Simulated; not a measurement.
# F6IrEr, PBE: a self-consistent calculation at fixed positions

Program: an electronic-structure code (development build), plane waves with its own PAW datasets. The cell is a known structure type with other elements put in, then strained and with its atoms displaced. It was generated, and needn't be a real material.

## Input

Lengths are in Å, energies in eV and positions fractional. Keys for the starting density, mixing and convergence are left out.

```yaml
crystal:
  lattice:
    - [-0.004788, 4.124046, 4.125157]
    - [4.125625, -0.005042, 4.125411]
    - [4.12388, 4.122556, -0.003297]
  atoms:
    - { symbol: F, position: [0.775372, 0.23974, 0.200192] }
    - { symbol: F, position: [0.22646, 0.798845, 0.194062] }
    - { symbol: F, position: [0.215438, 0.781123, 0.804724] }
    - { symbol: F, position: [0.797944, 0.219883, 0.790298] }
    - { symbol: F, position: [0.215009, 0.197532, 0.79254] }
    - { symbol: F, position: [0.785395, 0.773022, 0.221563] }
    - { symbol: Ir, position: [0.982936, 0.010965, 0.025902] }
    - { symbol: Er, position: [0.493015, 0.523645, 0.47396] }
kpoints:
  mp_grid: { grid: [4, 4, 4], shift: [0.5, 0.5, 0.5] }
magnetization:
  spin_polarized: false
scf:
  occupations: { method: fermi_dirac }
  lower_state_search: "off"
hamiltonian:
  pseudopotentials: { kind: paw }
  xc: pbe
basis:
  ecutwfc: 420
```

## Result

- Free energy: -28868.8911 eV per cell, -3608.6114 eV per atom (its zero depends on the PAW datasets)
- Energy extrapolated to zero smearing: -28868.5335 eV per cell
- Valence electrons: 81
- k-points at the start of the run: 32
- Spin: not polarised

Electrons near each atom are the smooth valence density's integral over a sphere (radii in Å: F 0.96, Ir 1.40, Er 1.40). The spheres may overlap, only waves up to 11 Å⁻¹ are summed, and the values aren't ionic charges.

| Atom | Electrons |
|---|---|
| F 1 | 7.01 |
| F 2 | 6.96 |
| F 3 | 6.81 |
| F 4 | 6.90 |
| F 5 | 6.91 |
| F 6 | 6.86 |
| Ir 7 | 19.25 |
| Er 8 | 19.92 |

Long-wave Fourier components of the smooth valence density, as its integral over the cell times exp(-iG·r), in electrons:

| h k l | d, Å | Re | Im |
|---|---|---|---|
| 0 1 0 | 4.768 | 3.17 | 1.78 |
| 1 0 0 | 4.767 | 3.21 | 0.45 |
| 0 0 1 | 4.765 | 6.08 | -4.99 |
| 1 1 1 | 4.760 | 5.07 | -2.94 |
| 0 1 1 | 4.127 | 42.7 | -1.16 |
| 1 1 0 | 4.127 | 42.8 | -4.45 |
| 1 0 1 | 4.126 | 42.9 | 2.73 |
| 1 -1 0 | 2.920 | 14.4 | 2.64 |
| 1 0 -1 | 2.919 | 14.9 | -1.34 |
| 0 1 -1 | 2.919 | 14.9 | -4.38 |
| 1 2 1 | 2.917 | 14.9 | -4.84 |
| 2 1 1 | 2.917 | 15.5 | 2.19 |
| 1 1 2 | 2.916 | 15.9 | 1.46 |
| 1 -1 -1 | 2.490 | -7.42 | 1.48 |

This state isn't known to be the ground state.
